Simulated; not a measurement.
# Cd2S4O10, r2SCAN: a self-consistent calculation at fixed positions

Program: an electronic-structure code (development build), plane waves with its own PAW datasets. The cell is a known structure type with other elements put in, at an estimated volume. It was generated, and needn't be a real material.

## Input

Lengths are in Å, energies in eV and positions fractional. Keys for the starting density, mixing and convergence are left out.

```yaml
crystal:
  lattice:
    - [3.921272, 5.531515, 0.0]
    - [3.921272, -5.531515, 0.0]
    - [2.886621, 0.0, -5.127112]
  atoms:
    - { symbol: Cd, position: [0.58867, 0.41133, 0.75] }
    - { symbol: Cd, position: [0.41133, 0.58867, 0.25] }
    - { symbol: S, position: [0.28494, 0.00388, 0.38141] }
    - { symbol: S, position: [0.99612, 0.71506, 0.11859] }
    - { symbol: S, position: [0.71506, 0.99612, 0.61859] }
    - { symbol: S, position: [0.00388, 0.28494, 0.88141] }
    - { symbol: O, position: [0.4752, 0.9204, 0.2771] }
    - { symbol: O, position: [0.0796, 0.5248, 0.2229] }
    - { symbol: O, position: [0.5248, 0.0796, 0.7229] }
    - { symbol: O, position: [0.9204, 0.4752, 0.7771] }
    - { symbol: O, position: [0.4043, 0.2749, 0.1825] }
    - { symbol: O, position: [0.7251, 0.5957, 0.3175] }
    - { symbol: O, position: [0.5957, 0.7251, 0.8175] }
    - { symbol: O, position: [0.2749, 0.4043, 0.6825] }
    - { symbol: O, position: [0.0865, 0.9135, 0.25] }
    - { symbol: O, position: [0.9135, 0.0865, 0.75] }
kpoints:
  mp_grid: { grid: [3, 3, 4], shift: [0.5, 0.5, 0.5] }
magnetization:
  spin_polarized: false
scf:
  occupations: { method: fermi_dirac }
  lower_state_search: "off"
hamiltonian:
  pseudopotentials: { kind: paw }
  xc: r2scan
basis:
  ecutwfc: 500
```

## Result

- Free energy: -25836.4494 eV per cell, -1614.7781 eV per atom (its zero depends on the PAW datasets)
- Energy extrapolated to zero smearing: -25836.4494 eV per cell
- Valence electrons: 124
- k-points at the start of the run: 12
- Spin: not polarised

Electrons near each atom are the smooth valence density's integral over a sphere (radii in Å: Cd 1.40, S 1.32, O 0.95). The spheres may overlap, only waves up to 11 Å⁻¹ are summed, and the values aren't ionic charges.

| Atom | Electrons |
|---|---|
| Cd 1 | 18.74 |
| Cd 2 | 18.74 |
| S 3 | 6.59 |
| S 4 | 6.59 |
| S 5 | 6.59 |
| S 6 | 6.59 |
| O 7 | 5.76 |
| O 8 | 5.76 |
| O 9 | 5.76 |
| O 10 | 5.76 |
| O 11 | 5.79 |
| O 12 | 5.79 |
| O 13 | 5.79 |
| O 14 | 5.79 |
| O 15 | 5.75 |
| O 16 | 5.75 |

Long-wave Fourier components of the smooth valence density, as its integral over the cell times exp(-iG·r), in electrons:

| h k l | d, Å | Re | Im |
|---|---|---|---|
| 0 1 0 | 5.814 | -25.4 | 0.00 |
| 1 0 0 | 5.814 | -25.4 | 0.00 |
| 1 -1 0 | 5.532 | 11.4 | 0.00 |
| 0 1 1 | 5.024 | 23.4 | 0.00 |
| 1 0 1 | 5.024 | -23.4 | 0.00 |
| 1 -1 1 | 3.760 | 3.84 | 0.00 |
| 1 -1 -1 | 3.760 | -3.84 | 0.00 |
| 1 1 0 | 3.417 | 12.6 | 0.00 |
| 1 -2 0 | 3.245 | -3.76 | 0.00 |
| 2 -1 0 | 3.245 | -3.76 | 0.00 |
| 0 1 -1 | 3.234 | -30.0 | 0.00 |
| 1 0 -1 | 3.234 | 30.0 | 0.00 |
| 0 2 1 | 3.156 | -30.3 | 0.00 |
| 2 0 1 | 3.156 | 30.3 | 0.00 |

This state isn't known to be the ground state.
